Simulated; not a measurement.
# S4Cu2O10, PBE: a self-consistent calculation at fixed positions

Program: an electronic-structure code (development build), plane waves with its own PAW datasets. The cell is a known structure type with other elements put in, then strained and with its atoms displaced. It was generated, and needn't be a real material.

## Input

Lengths are in Å, energies in eV and positions fractional. Keys for the starting density, mixing and convergence are left out.

```yaml
crystal:
  lattice:
    - [-0.07669, 4.578382, 0.026492]
    - [5.870447, -2.386724, 0.005453]
    - [2.79097, -0.087371, -6.911822]
  atoms:
    - { symbol: S, position: [0.205733, 0.281878, 0.17342] }
    - { symbol: S, position: [0.899193, 0.702998, 0.338927] }
    - { symbol: S, position: [0.790219, 0.725321, 0.822424] }
    - { symbol: S, position: [0.083856, 0.276682, 0.663685] }
    - { symbol: Cu, position: [0.489782, 0.992471, 0.502962] }
    - { symbol: Cu, position: [0.511796, 0.002915, 0.989291] }
    - { symbol: O, position: [0.88362, 0.008622, 0.245733] }
    - { symbol: O, position: [0.109552, 0.994077, 0.752148] }
    - { symbol: O, position: [0.402588, 0.26487, 0.33814] }
    - { symbol: O, position: [0.149932, 0.751247, 0.160309] }
    - { symbol: O, position: [0.605203, 0.752864, 0.65426] }
    - { symbol: O, position: [0.853177, 0.255611, 0.839951] }
    - { symbol: O, position: [0.394591, 0.251894, 0.007697] }
    - { symbol: O, position: [0.14051, 0.739452, 0.495372] }
    - { symbol: O, position: [0.605177, 0.740878, 0.996543] }
    - { symbol: O, position: [0.859332, 0.246963, 0.506509] }
kpoints:
  mp_grid: { grid: [4, 4, 3], shift: [0.5, 0.0, 0.5] }
magnetization:
  spin_polarized: false
scf:
  occupations: { method: fermi_dirac }
  lower_state_search: "off"
hamiltonian:
  pseudopotentials: { kind: paw }
  xc: pbe
basis:
  ecutwfc: 420
```

## Result

- Free energy: -22519.2188 eV per cell, -1407.4512 eV per atom (its zero depends on the PAW datasets)
- Energy extrapolated to zero smearing: -22519.1514 eV per cell
- Valence electrons: 122
- k-points at the start of the run: 24
- Spin: not polarised

Electrons near each atom are the smooth valence density's integral over a sphere (radii in Å: S 1.32, Cu 1.40, O 0.95). The spheres may overlap, only waves up to 11 Å⁻¹ are summed, and the values aren't ionic charges.

| Atom | Electrons |
|---|---|
| S 1 | 7.25 |
| S 2 | 6.47 |
| S 3 | 7.42 |
| S 4 | 6.90 |
| Cu 5 | 19.81 |
| Cu 6 | 19.67 |
| O 7 | 5.75 |
| O 8 | 5.85 |
| O 9 | 5.92 |
| O 10 | 5.75 |
| O 11 | 5.97 |
| O 12 | 5.80 |
| O 13 | 5.78 |
| O 14 | 5.85 |
| O 15 | 5.79 |
| O 16 | 5.88 |

Long-wave Fourier components of the smooth valence density, as its integral over the cell times exp(-iG·r), in electrons:

| h k l | d, Å | Re | Im |
|---|---|---|---|
| 0 0 1 | 6.920 | -0.54 | 1.36 |
| 0 1 0 | 5.413 | 40.3 | 0.30 |
| 0 1 1 | 5.331 | -0.29 | 0.91 |
| 1 -1 0 | 4.256 | -19.5 | 1.36 |
| 1 0 0 | 4.175 | -20.5 | 0.78 |
| 1 -1 -1 | 3.909 | 16.2 | 2.00 |
| 1 0 1 | 3.805 | -16.7 | 1.08 |
| 0 1 -1 | 3.656 | 1.06 | -3.32 |
| 0 1 2 | 3.580 | 28.6 | 1.37 |
| 0 0 2 | 3.460 | 26.2 | 0.74 |
| 1 -1 1 | 3.396 | 0.46 | -0.84 |
| 1 0 -1 | 3.382 | -0.06 | 2.37 |
| 1 -2 -1 | 2.992 | -13.6 | -0.63 |
| 1 -1 -2 | 2.918 | -44.9 | 2.25 |

This state isn't known to be the ground state.
